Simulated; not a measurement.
# O8Se4, r2SCAN: a self-consistent calculation at fixed positions

Program: an electronic-structure code (development build), plane waves with its own PAW datasets. The cell is strained, with displaced atoms. It was generated, and needn't be a real material.

## Input

Lengths are in Å, energies in eV and positions fractional. Keys for the starting density, mixing and convergence are left out.

```yaml
crystal:
  lattice:
    - [5.138116, 0.056531, -0.01369]
    - [0.049824, 4.52671, 0.014953]
    - [-0.020327, 0.02519, 7.62846]
  atoms:
    - { symbol: O, position: [0.245976, 0.165986, 0.846068] }
    - { symbol: O, position: [0.752991, 0.845264, 0.344318] }
    - { symbol: O, position: [0.748125, 0.156361, 0.850567] }
    - { symbol: O, position: [0.250586, 0.857343, 0.331531] }
    - { symbol: O, position: [0.50455, 0.618679, 0.958782] }
    - { symbol: O, position: [0.50708, 0.37081, 0.463936] }
    - { symbol: O, position: [0.00936, 0.741775, 0.672645] }
    - { symbol: O, position: [0.005995, 0.246805, 0.168878] }
    - { symbol: Se, position: [0.498204, 0.251546, 0.99861] }
    - { symbol: Se, position: [0.495193, 0.745458, 0.503188] }
    - { symbol: Se, position: [0.001897, 0.097979, 0.374485] }
    - { symbol: Se, position: [0.99221, 0.875998, 0.873907] }
kpoints:
  mp_grid: { grid: [4, 4, 3], shift: [0.5, 0.0, 0.5] }
magnetization:
  spin_polarized: false
scf:
  occupations: { method: cold, width: 0.0356 }
  lower_state_search: "off"
hamiltonian:
  pseudopotentials: { kind: paw }
  xc: r2scan
basis:
  ecutwfc: 500
```

## Result

- Free energy: -26447.9944 eV per cell, -2203.9995 eV per atom (its zero depends on the PAW datasets)
- Energy extrapolated to zero smearing: -26447.9944 eV per cell
- Valence electrons: 112
- k-points at the start of the run: 24
- Spin: not polarised

Electrons near each atom are the smooth valence density's integral over a sphere (radii in Å: O 0.95, Se 1.40). The spheres may overlap, only waves up to 11 Å⁻¹ are summed, and the values aren't ionic charges.

| Atom | Electrons |
|---|---|
| O 1 | 5.74 |
| O 2 | 5.78 |
| O 3 | 5.83 |
| O 4 | 5.82 |
| O 5 | 5.70 |
| O 6 | 5.64 |
| O 7 | 5.74 |
| O 8 | 5.70 |
| Se 9 | 16.26 |
| Se 10 | 15.71 |
| Se 11 | 16.56 |
| Se 12 | 16.13 |

Long-wave Fourier components of the smooth valence density, as its integral over the cell times exp(-iG·r), in electrons:

| h k l | d, Å | Re | Im |
|---|---|---|---|
| 0 0 1 | 7.628 | 0.71 | 0.27 |
| 1 0 0 | 5.137 | 0.18 | -0.20 |
| 0 1 0 | 4.526 | 23.1 | 0.78 |
| 1 0 -1 | 4.272 | 0.57 | 0.97 |
| 1 0 1 | 4.250 | -0.47 | 0.01 |
| 0 1 1 | 3.904 | -8.76 | -22.4 |
| 0 1 -1 | 3.881 | 7.21 | -18.1 |
| 0 0 2 | 3.814 | 19.3 | 37.9 |
| 1 1 0 | 3.434 | 24.0 | 1.59 |
| 1 -1 0 | 3.359 | 24.6 | -1.60 |
| 1 1 1 | 3.133 | -18.4 | 20.5 |
| 1 1 -1 | 3.129 | 15.5 | 22.3 |
| 1 -1 -1 | 3.084 | -15.1 | -19.3 |
| 1 0 -2 | 3.070 | -33.0 | -9.22 |

This state isn't known to be the ground state.
